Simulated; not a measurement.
# O8Li2Fe2P2S, a composed functional: a self-consistent calculation at fixed positions

Program: an electronic-structure code (development build), plane waves with its own PAW datasets. The cell is a crystal's, with a point defect. It was generated, and needn't be a real material.

## Input

Lengths are in Å, energies in eV and positions fractional. Keys for the starting density, mixing and convergence are left out.

```yaml
crystal:
  lattice:
    - [3.097737, 4.558899, -0.02451]
    - [2.845513, -4.39018, -0.013302]
    - [0.042162, 0.008359, -6.599258]
  atoms:
    - { symbol: O, position: [0.69372, 0.800478, 0.738202] }
    - { symbol: O, position: [0.300411, 0.218568, 0.244828] }
    - { symbol: O, position: [0.793022, 0.700126, 0.215062] }
    - { symbol: O, position: [0.24572, 0.342486, 0.770083] }
    - { symbol: Li, position: [0.677628, 0.292237, 0.748791] }
    - { symbol: Li, position: [0.336912, 0.657572, 0.259067] }
    - { symbol: Fe, position: [0.987141, 0.965326, 0.973508] }
    - { symbol: Fe, position: [0.004867, 0.012201, 0.457156] }
    - { symbol: P, position: [0.360911, 0.643891, 0.763911] }
    - { symbol: P, position: [0.654239, 0.347296, 0.269914] }
    - { symbol: O, position: [0.232569, 0.735687, 0.940655] }
    - { symbol: O, position: [0.759089, 0.274292, 0.445898] }
    - { symbol: O, position: [0.751042, 0.263558, 0.038077] }
    - { symbol: O, position: [0.223032, 0.76044, 0.542354] }
    - { symbol: S, position: [0.540105, 0.567603, 0.517745] }
kpoints:
  mp_grid: { grid: [4, 4, 3], shift: [0.5, 0.5, 0.0] }
magnetization:
  spin_polarized: false
scf:
  occupations: { method: fermi_dirac, width: 0.0762 }
  lower_state_search: "off"
hamiltonian:
  pseudopotentials: { kind: paw }
  xc: { exchange: slater, correlation: pbe }
total_charge: -1
basis:
  ecutwfc: 420
```

## Result

- Free energy: -15819.1475 eV per cell, -1054.6098 eV per atom (its zero depends on the PAW datasets)
- Energy extrapolated to zero smearing: -15818.9600 eV per cell
- Valence electrons: 103
- k-points at the start of the run: 24
- Spin: not polarised

Electrons near each atom are the smooth valence density's integral over a sphere (radii in Å: O 0.95, Li 1.40, Fe 1.40, P 1.39, S 1.32). The spheres may overlap, only waves up to 11 Å⁻¹ are summed, and the values aren't ionic charges.

| Atom | Electrons |
|---|---|
| O 1 | 5.71 |
| O 2 | 5.57 |
| O 3 | 5.63 |
| O 4 | 5.90 |
| Li 5 | 3.00 |
| Li 6 | 3.03 |
| Fe 7 | 15.25 |
| Fe 8 | 15.28 |
| P 9 | 9.07 |
| P 10 | 8.16 |
| O 11 | 5.81 |
| O 12 | 5.96 |
| O 13 | 5.61 |
| O 14 | 5.55 |
| S 15 | 6.01 |

Long-wave Fourier components of the smooth valence density, as its integral over the cell times exp(-iG·r), in electrons:

| h k l | d, Å | Re | Im |
|---|---|---|---|
| 0 0 1 | 6.599 | -3.30 | -0.55 |
| 1 0 0 | 5.079 | 17.2 | 1.80 |
| 0 1 0 | 4.821 | 14.3 | 3.80 |
| 1 -1 0 | 4.469 | 23.0 | -1.36 |
| 1 0 1 | 4.048 | 10.3 | -2.34 |
| 1 0 -1 | 4.002 | -2.48 | 3.18 |
| 0 1 1 | 3.910 | -5.54 | 0.41 |
| 0 1 -1 | 3.876 | 10.0 | 3.68 |
| 1 -1 1 | 3.704 | -13.5 | -3.88 |
| 1 -1 -1 | 3.697 | 9.49 | 0.09 |
| 0 0 2 | 3.299 | 14.6 | 10.2 |
| 1 1 0 | 2.968 | 31.2 | 3.48 |
| 1 0 2 | 2.782 | 26.5 | 11.1 |
| 1 0 -2 | 2.752 | 20.1 | -7.16 |

This state isn't known to be the ground state.
